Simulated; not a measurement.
# Ba13Te13, r2SCAN: a self-consistent calculation at fixed positions

Program: an electronic-structure code (development build), plane waves with its own PAW datasets. The cell is a slab in vacuum. It was generated, and needn't be a real material.

## Input

Lengths are in Å, energies in eV and positions fractional. Keys for the starting density, mixing and convergence are left out.

```yaml
crystal:
  lattice:
    - [5.203387, 0.0, 0.0]
    - [-2.711362, -4.199677, 0.0]
    - [0.0, 0.0, 67.98530163]
  atoms:
    - { symbol: Ba, position: [0.931531, 0.105608, 0.12502703] }
    - { symbol: Ba, position: [0.681684, 0.431766, 0.18900293] }
    - { symbol: Ba, position: [0.469076, 0.864731, 0.24673772] }
    - { symbol: Ba, position: [0.083061, 0.148251, 0.30964214] }
    - { symbol: Ba, position: [0.783253, 0.553765, 0.36821767] }
    - { symbol: Ba, position: [0.485134, 0.942995, 0.42782451] }
    - { symbol: Ba, position: [0.163314, 0.260384, 0.48833188] }
    - { symbol: Ba, position: [0.878398, 0.558886, 0.5432754] }
    - { symbol: Ba, position: [0.696113, 0.058746, 0.60307842] }
    - { symbol: Ba, position: [0.413482, 0.411033, 0.66474975] }
    - { symbol: Ba, position: [0.112071, 0.716672, 0.73185322] }
    - { symbol: Ba, position: [0.770503, 0.064725, 0.790113] }
    - { symbol: Ba, position: [0.529259, 0.43403, 0.84453339] }
    - { symbol: Te, position: [0.335994, 0.704562, 0.16188802] }
    - { symbol: Te, position: [0.994059, 0.073251, 0.20944234] }
    - { symbol: Te, position: [0.802815, 0.572031, 0.27381246] }
    - { symbol: Te, position: [0.441834, 0.918105, 0.33581075] }
    - { symbol: Te, position: [0.132024, 0.196748, 0.39802016] }
    - { symbol: Te, position: [0.900724, 0.559621, 0.45836966] }
    - { symbol: Te, position: [0.559868, 0.993318, 0.51636507] }
    - { symbol: Te, position: [0.291914, 0.354081, 0.57835402] }
    - { symbol: Te, position: [0.06568, 0.678162, 0.63400096] }
    - { symbol: Te, position: [0.886002, 0.181409, 0.69537523] }
    - { symbol: Te, position: [0.497012, 0.41574, 0.75550147] }
    - { symbol: Te, position: [0.2712, 0.803744, 0.82319626] }
    - { symbol: Te, position: [0.902557, 0.150136, 0.87497298] }
kpoints:
  mp_grid: { grid: [4, 4, 1], shift: [0.5, 0.5, 0.0] }
magnetization:
  spin_polarized: false
scf:
  occupations: { method: methfessel_paxton, width: 0.0278 }
  lower_state_search: "off"
hamiltonian:
  pseudopotentials: { kind: paw }
  xc: r2scan
efield:
  axis: 3
  dipole_correction: true
basis:
  ecutwfc: 500
```

## Result

- Free energy: -168516.2230 eV per cell, -6481.3932 eV per atom (its zero depends on the PAW datasets)
- Energy extrapolated to zero smearing: -168516.2227 eV per cell
- Valence electrons: 338
- k-points at the start of the run: 8
- Spin: not polarised

Electrons near each atom are the smooth valence density's integral over a sphere (radii in Å: Ba 1.40, Te 1.40). The spheres may overlap, only waves up to 11 Å⁻¹ are summed, and the values aren't ionic charges.

| Atom | Electrons |
|---|---|
| Ba 1 | 7.27 |
| Ba 2 | 7.41 |
| Ba 3 | 7.32 |
| Ba 4 | 7.33 |
| Ba 5 | 7.32 |
| Ba 6 | 7.34 |
| Ba 7 | 7.34 |
| Ba 8 | 7.36 |
| Ba 9 | 7.37 |
| Ba 10 | 7.33 |
| Ba 11 | 7.35 |
| Ba 12 | 7.32 |
| Ba 13 | 7.39 |
| Te 14 | 14.17 |
| Te 15 | 14.26 |
| Te 16 | 14.20 |
| Te 17 | 14.23 |
| Te 18 | 14.21 |
| Te 19 | 14.23 |
| Te 20 | 14.29 |
| Te 21 | 14.22 |
| Te 22 | 14.20 |
| Te 23 | 14.18 |
| Te 24 | 14.24 |
| Te 25 | 14.29 |
| Te 26 | 13.98 |

Long-wave Fourier components of the smooth valence density, as its integral over the cell times exp(-iG·r), in electrons:

| h k l | d, Å | Re | Im |
|---|---|---|---|
| 0 0 1 | 67.985 | -87.5 | 2.60 |
| 0 0 2 | 33.993 | -65.5 | 4.19 |
| 0 0 3 | 22.662 | -46.0 | 7.33 |
| 0 0 4 | 16.996 | -14.1 | 2.58 |
| 0 0 5 | 13.597 | 13.9 | -4.03 |
| 0 0 6 | 11.331 | 25.0 | -9.63 |
| 0 0 7 | 9.712 | 17.7 | -12.1 |
| 0 0 8 | 8.498 | 7.75 | 5.42 |
| 0 0 9 | 7.554 | -11.1 | 13.0 |
| 0 0 10 | 6.798 | -4.73 | 4.87 |
| 0 0 11 | 6.181 | -5.18 | -1.97 |
| 0 0 12 | 5.665 | 6.12 | -9.01 |
| 0 0 13 | 5.230 | -10.6 | 6.81 |
| 0 0 14 | 4.856 | -17.6 | 9.95 |

This state isn't known to be the ground state.
